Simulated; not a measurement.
# Pb2O7N2Br2, PBE: a self-consistent calculation at fixed positions

Program: an electronic-structure code (development build), plane waves with its own PAW datasets. The cell is a slab in vacuum. It was generated, and needn't be a real material.

## Input

Lengths are in Å, energies in eV and positions fractional. Keys for the starting density, mixing and convergence are left out.

```yaml
crystal:
  lattice:
    - [5.30692, 0.0, 0.0]
    - [1.959, 7.773605, 0.0]
    - [0.0, 0.0, 21.47398908]
  atoms:
    - { symbol: Pb, position: [0.143214, 0.765846, 0.52685032] }
    - { symbol: Pb, position: [0.90043, 0.257487, 0.52487236] }
    - { symbol: O, position: [0.294652, 0.773273, 0.40403526] }
    - { symbol: O, position: [0.048976, 0.23585, 0.39814766] }
    - { symbol: O, position: [0.689996, 0.63815, 0.60417229] }
    - { symbol: O, position: [0.297408, 0.380079, 0.45331358] }
    - { symbol: O, position: [0.692169, 0.625874, 0.45107898] }
    - { symbol: O, position: [0.311351, 0.395661, 0.60360552] }
    - { symbol: "N", position: [0.552992, 0.670666, 0.39582771] }
    - { symbol: "N", position: [0.213436, 0.330416, 0.40045197] }
    - { symbol: Br, position: [0.765723, 0.997169, 0.4595047] }
    - { symbol: Br, position: [0.786605, 0.00437, 0.59460283] }
    - { symbol: O, position: [0.28571, 0.014795, 0.52708111] }
kpoints:
  mp_grid: { grid: [4, 3, 1], shift: [0.5, 0.0, 0.0] }
magnetization:
  spin_polarized: false
scf:
  occupations: { method: cold, width: 0.0657 }
  lower_state_search: "off"
hamiltonian:
  pseudopotentials: { kind: paw }
  xc: pbe
efield:
  axis: 3
  dipole_correction: true
basis:
  ecutwfc: 420
```

## Result

- Free energy: -34095.6081 eV per cell, -2622.7391 eV per atom (its zero depends on the PAW datasets)
- Energy extrapolated to zero smearing: -34095.6073 eV per cell
- Valence electrons: 94
- k-points at the start of the run: 6
- Spin: not polarised

Electrons near each atom are the smooth valence density's integral over a sphere (radii in Å: Pb 1.40, O 0.95, N 1.02, Br 1.40). The spheres may overlap, only waves up to 11 Å⁻¹ are summed, and the values aren't ionic charges.

| Atom | Electrons |
|---|---|
| Pb 1 | 11.80 |
| Pb 2 | 11.79 |
| O 3 | 5.55 |
| O 4 | 5.76 |
| O 5 | 5.13 |
| O 6 | 5.72 |
| O 7 | 5.60 |
| O 8 | 5.14 |
| N 9 | 4.99 |
| N 10 | 5.56 |
| Br 11 | 5.99 |
| Br 12 | 5.98 |
| O 13 | 5.37 |

Long-wave Fourier components of the smooth valence density, as its integral over the cell times exp(-iG·r), in electrons:

| h k l | d, Å | Re | Im |
|---|---|---|---|
| 0 0 1 | 21.474 | -83.8 | -1.53 |
| 0 0 2 | 10.737 | 57.5 | 2.34 |
| 0 1 0 | 7.774 | -1.07 | 0.47 |
| 0 1 1 | 7.309 | -0.65 | 1.79 |
| 0 1 -1 | 7.309 | 0.19 | -2.38 |
| 0 0 3 | 7.158 | -25.6 | -1.84 |
| 0 1 2 | 6.297 | 4.08 | -4.20 |
| 0 1 -2 | 6.297 | 2.95 | 3.89 |
| 0 0 4 | 5.369 | -0.37 | -0.18 |
| 0 1 3 | 5.266 | -7.55 | 6.54 |
| 0 1 -3 | 5.266 | -6.91 | -5.10 |
| 1 0 0 | 5.146 | 8.92 | -7.00 |
| 1 0 1 | 5.004 | -14.8 | 7.17 |
| 1 0 -1 | 5.004 | -3.71 | 5.30 |

This state isn't known to be the ground state.
